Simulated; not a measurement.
# Ni, PBE: a self-consistent calculation at fixed positions

Program: an electronic-structure code (development build), plane waves with its own PAW datasets. The system is an isolated atom, molecule or cluster in a periodic box.

## Input

Lengths are in Å, energies in eV and positions fractional. Keys for the starting density, mixing and convergence are left out.

```yaml
crystal:
  lattice:
    - [9.688434, 0.0, 0.0]
    - [0.0, 5.799074, 0.0]
    - [0.0, 0.0, 9.132948]
  atoms:
    - { symbol: Ni, position: [0.943368, 0.296813, 0.992187] }
kpoints:
  mp_grid: { grid: [1, 1, 1], shift: [0.0, 0.0, 0.0] }
magnetization:
  spin_polarized: false
scf:
  occupations: { method: fermi_dirac }
  lower_state_search: "off"
hamiltonian:
  pseudopotentials: { kind: paw }
  xc: pbe
basis:
  ecutwfc: 420
```

## Result

- Free energy: -5834.8104 eV per cell, -5834.8104 eV per atom (its zero depends on the PAW datasets)
- Energy extrapolated to zero smearing: -5834.5743 eV per cell
- Valence electrons: 18
- k-points at the start of the run: 1
- Spin: not polarised

Electrons near each atom are the smooth valence density's integral over a sphere (radii in Å: Ni 1.38). The spheres may overlap, only waves up to 11 Å⁻¹ are summed, and the values aren't ionic charges.

| Atom | Electrons |
|---|---|
| Ni 1 | 16.80 |

Long-wave Fourier components of the smooth valence density, as its integral over the cell times exp(-iG·r), in electrons:

| h k l | d, Å | Re | Im |
|---|---|---|---|
| 1 0 0 | 9.688 | 16.3 | 6.06 |
| 0 0 1 | 9.133 | 17.3 | 0.85 |
| 1 0 1 | 6.646 | 15.4 | 6.61 |
| 1 0 -1 | 6.646 | 16.0 | 5.07 |
| 0 1 0 | 5.799 | -4.75 | -15.7 |
| 1 1 0 | 4.976 | 0.98 | -15.9 |
| 1 -1 0 | 4.976 | -9.65 | 12.7 |
| 0 1 1 | 4.896 | -3.85 | -15.4 |
| 0 1 -1 | 4.896 | -5.35 | -15.0 |
| 2 0 0 | 4.844 | 12.0 | 10.4 |
| 0 0 2 | 4.566 | 15.6 | 1.54 |
| 1 1 1 | 4.369 | 1.71 | -15.4 |
| 1 1 -1 | 4.369 | 0.20 | -15.5 |
| 1 -1 1 | 4.369 | -9.96 | 11.8 |

This state isn't known to be the ground state.
